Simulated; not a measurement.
# Te4Cu2Sr2, r2SCAN: a self-consistent calculation at fixed positions

Program: an electronic-structure code (development build), plane waves with its own PAW datasets. The cell is a known structure type with other elements put in, at an estimated volume. It was generated, and needn't be a real material.

## Input

Lengths are in Å, energies in eV and positions fractional. Keys for the starting density, mixing and convergence are left out.

```yaml
crystal:
  lattice:
    - [4.537393, 0.0, 0.0]
    - [0.0, 4.537393, 0.0]
    - [0.0, 0.0, 10.71118103]
  atoms:
    - { symbol: Te, position: [0.25, 0.25, 0.6565] }
    - { symbol: Te, position: [0.75, 0.75, 0.3435] }
    - { symbol: Cu, position: [0.75, 0.25, 0.0] }
    - { symbol: Cu, position: [0.25, 0.75, 0.0] }
    - { symbol: Sr, position: [0.25, 0.25, 0.2503] }
    - { symbol: Sr, position: [0.75, 0.75, 0.7497] }
    - { symbol: Te, position: [0.75, 0.25, 0.5] }
    - { symbol: Te, position: [0.25, 0.75, 0.5] }
kpoints:
  mp_grid: { grid: [4, 4, 2], shift: [0.5, 0.5, 0.5] }
magnetization:
  spin_polarized: false
scf:
  occupations: { method: fermi_dirac, width: 0.0179 }
  lower_state_search: "off"
hamiltonian:
  pseudopotentials: { kind: paw }
  xc: r2scan
basis:
  ecutwfc: 500
```

## Result

- Free energy: -48347.3212 eV per cell, -6043.4151 eV per atom (its zero depends on the PAW datasets)
- Energy extrapolated to zero smearing: -48347.3212 eV per cell
- Valence electrons: 122
- k-points at the start of the run: 3
- Spin: not polarised

Electrons near each atom are the smooth valence density's integral over a sphere (radii in Å: Te 1.40, Cu 1.40, Sr 1.40). The spheres may overlap, only waves up to 11 Å⁻¹ are summed, and the values aren't ionic charges.

| Atom | Electrons |
|---|---|
| Te 1 | 14.34 |
| Te 2 | 14.34 |
| Cu 3 | 18.04 |
| Cu 4 | 18.04 |
| Sr 5 | 8.00 |
| Sr 6 | 8.00 |
| Te 7 | 14.29 |
| Te 8 | 14.29 |

Long-wave Fourier components of the smooth valence density, as its integral over the cell times exp(-iG·r), in electrons:

| h k l | d, Å | Re | Im |
|---|---|---|---|
| 0 0 1 | 10.711 | -10.1 | 0.00 |
| 0 0 2 | 5.356 | 36.0 | 0.00 |
| 0 1 1 | 4.178 | 7.24 | 0.00 |
| 0 1 -1 | 4.178 | -7.24 | 0.00 |
| 1 0 1 | 4.178 | 7.24 | 0.00 |
| 1 0 -1 | 4.178 | -7.24 | 0.00 |
| 0 0 3 | 3.570 | 31.2 | 0.00 |
| 0 1 2 | 3.462 | -19.2 | 0.00 |
| 0 1 -2 | 3.462 | 19.2 | 0.00 |
| 1 0 2 | 3.462 | -19.2 | 0.00 |
| 1 0 -2 | 3.462 | 19.2 | 0.00 |
| 1 1 0 | 3.208 | 20.0 | 0.00 |
| 1 -1 0 | 3.208 | -20.0 | 0.00 |
| 1 1 1 | 3.074 | 21.0 | 0.00 |

This state isn't known to be the ground state.
